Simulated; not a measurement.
# Au4In6Sr, r2SCAN: a self-consistent calculation at fixed positions

Program: an electronic-structure code (development build), plane waves with its own PAW datasets. The cell is a known structure type with other elements put in, at an estimated volume. It was generated, and needn't be a real material.

## Input

Lengths are in Å, energies in eV and positions fractional. Keys for the starting density, mixing and convergence are left out.

```yaml
crystal:
  lattice:
    - [7.978682, 0.0, 0.0]
    - [-3.989341, 6.909742, 0.0]
    - [0.0, 0.0, 4.39733]
  atoms:
    - { symbol: Au, position: [0.3333, 0.6667, 0.0] }
    - { symbol: Au, position: [0.79441, 0.20559, 0.5] }
    - { symbol: Au, position: [0.41118, 0.20559, 0.5] }
    - { symbol: Au, position: [0.79441, 0.58882, 0.5] }
    - { symbol: In, position: [0.19539, 0.80461, 0.5] }
    - { symbol: In, position: [0.60922, 0.80461, 0.5] }
    - { symbol: In, position: [0.19539, 0.39078, 0.5] }
    - { symbol: In, position: [0.53424, 0.46576, 0.0] }
    - { symbol: In, position: [0.93152, 0.46576, 0.0] }
    - { symbol: In, position: [0.53424, 0.06848, 0.0] }
    - { symbol: Sr, position: [0.0, 0.0, 0.0] }
kpoints:
  mp_grid: { grid: [3, 3, 4], shift: [0.0, 0.0, 0.0] }
magnetization:
  spin_polarized: false
scf:
  occupations: { method: methfessel_paxton, width: 0.073 }
  lower_state_search: "off"
hamiltonian:
  pseudopotentials: { kind: paw }
  xc: r2scan
basis:
  ecutwfc: 500
```

## Result

- Free energy: -89884.7863 eV per cell, -8171.3442 eV per atom (its zero depends on the PAW datasets)
- Energy extrapolated to zero smearing: -89884.7870 eV per cell
- Valence electrons: 164
- k-points at the start of the run: 12
- Spin: not polarised

Electrons near each atom are the smooth valence density's integral over a sphere (radii in Å: Au 1.40, In 1.40, Sr 1.40). The spheres may overlap, only waves up to 11 Å⁻¹ are summed, and the values aren't ionic charges.

| Atom | Electrons |
|---|---|
| Au 1 | 18.02 |
| Au 2 | 17.96 |
| Au 3 | 17.96 |
| Au 4 | 17.96 |
| In 5 | 11.50 |
| In 6 | 11.51 |
| In 7 | 11.51 |
| In 8 | 11.52 |
| In 9 | 11.52 |
| In 10 | 11.52 |
| Sr 11 | 7.98 |

Long-wave Fourier components of the smooth valence density, as its integral over the cell times exp(-iG·r), in electrons:

| h k l | d, Å | Re | Im |
|---|---|---|---|
| 1 0 0 | 6.910 | -18.7 | 4.43 |
| 0 1 0 | 6.910 | -18.7 | -4.43 |
| 1 -1 0 | 6.910 | -18.7 | -4.44 |
| 0 0 1 | 4.397 | -23.6 | 0.00 |
| 1 1 0 | 3.989 | 1.15 | 0.00 |
| 1 -2 0 | 3.989 | 1.15 | 0.01 |
| 2 -1 0 | 3.989 | 1.15 | 0.01 |
| 0 1 1 | 3.710 | -5.61 | 12.4 |
| 0 1 -1 | 3.710 | -5.61 | 12.4 |
| 1 0 1 | 3.710 | -5.61 | -12.4 |
| 1 0 -1 | 3.710 | -5.61 | -12.4 |
| 1 -1 1 | 3.710 | -5.61 | 12.4 |
| 1 -1 -1 | 3.710 | -5.61 | 12.4 |
| 2 0 0 | 3.455 | -8.34 | 17.5 |

This state isn't known to be the ground state.
